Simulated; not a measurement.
# ErSn6Nb6, PBE: a self-consistent calculation at fixed positions

Program: an electronic-structure code (development build), plane waves with its own PAW datasets. The cell is a crystal's, with a point defect. It was generated, and needn't be a real material.

## Input

Lengths are in Å, energies in eV and positions fractional. Keys for the starting density, mixing and convergence are left out.

```yaml
crystal:
  lattice:
    - [2.812122, 4.863955, 0.055767]
    - [-2.809773, 4.862599, 0.060067]
    - [-0.007105, 0.1105, 9.083436]
  atoms:
    - { symbol: Er, position: [0.012066, 0.990806, 0.506431] }
    - { symbol: Sn, position: [0.481523, 0.503004, 0.256789] }
    - { symbol: Nb, position: [0.494538, 0.995535, 0.245371] }
    - { symbol: Nb, position: [0.991957, 0.513778, 0.255714] }
    - { symbol: Nb, position: [0.995107, 0.501229, 0.750284] }
    - { symbol: Nb, position: [0.507117, 0.989421, 0.752392] }
    - { symbol: Nb, position: [0.510131, 0.48971, 0.746763] }
    - { symbol: Nb, position: [0.001482, 0.992945, 0.175529] }
    - { symbol: Sn, position: [0.016321, 0.994245, 0.829902] }
    - { symbol: Sn, position: [0.67214, 0.663812, 0.001627] }
    - { symbol: Sn, position: [0.339118, 0.340575, 0.000479] }
    - { symbol: Sn, position: [0.652747, 0.677688, 0.49414] }
    - { symbol: Sn, position: [0.347789, 0.313248, 0.486215] }
kpoints:
  mp_grid: { grid: [4, 4, 2], shift: [0.5, 0.5, 0.0] }
magnetization:
  spin_polarized: false
scf:
  occupations: { method: fermi_dirac, width: 0.0143 }
  lower_state_search: "off"
hamiltonian:
  pseudopotentials: { kind: paw }
  xc: pbe
basis:
  ecutwfc: 420
```

## Result

- Free energy: -75542.4249 eV per cell, -5810.9558 eV per atom (its zero depends on the PAW datasets)
- Energy extrapolated to zero smearing: -75542.4095 eV per cell
- Valence electrons: 184
- k-points at the start of the run: 16
- Spin: not polarised

Electrons near each atom are the smooth valence density's integral over a sphere (radii in Å: Er 1.40, Sn 1.40, Nb 1.40). The spheres may overlap, only waves up to 11 Å⁻¹ are summed, and the values aren't ionic charges.

| Atom | Electrons |
|---|---|
| Er 1 | 20.11 |
| Sn 2 | 12.81 |
| Nb 3 | 11.76 |
| Nb 4 | 11.72 |
| Nb 5 | 11.60 |
| Nb 6 | 11.63 |
| Nb 7 | 11.61 |
| Nb 8 | 11.35 |
| Sn 9 | 12.53 |
| Sn 10 | 12.59 |
| Sn 11 | 12.57 |
| Sn 12 | 12.71 |
| Sn 13 | 12.71 |

Long-wave Fourier components of the smooth valence density, as its integral over the cell times exp(-iG·r), in electrons:

| h k l | d, Å | Re | Im |
|---|---|---|---|
| 0 0 1 | 9.082 | -9.75 | -1.18 |
| 1 0 0 | 4.868 | -5.49 | -1.94 |
| 0 1 0 | 4.866 | -2.45 | 3.29 |
| 1 1 0 | 4.862 | -1.31 | -0.14 |
| 0 0 2 | 4.541 | -9.71 | 3.26 |
| 1 1 1 | 4.330 | -5.86 | 2.20 |
| 0 1 1 | 4.313 | -8.61 | 2.98 |
| 1 0 1 | 4.310 | -8.71 | 4.56 |
| 1 0 -1 | 4.272 | -5.08 | -2.32 |
| 0 1 -1 | 4.265 | -10.1 | -3.56 |
| 1 1 -1 | 4.244 | -10.8 | -0.46 |
| 1 1 2 | 3.359 | 2.64 | -1.12 |
| 0 1 2 | 3.342 | 6.83 | -2.43 |
| 1 0 2 | 3.338 | 4.98 | -1.02 |

This state isn't known to be the ground state.
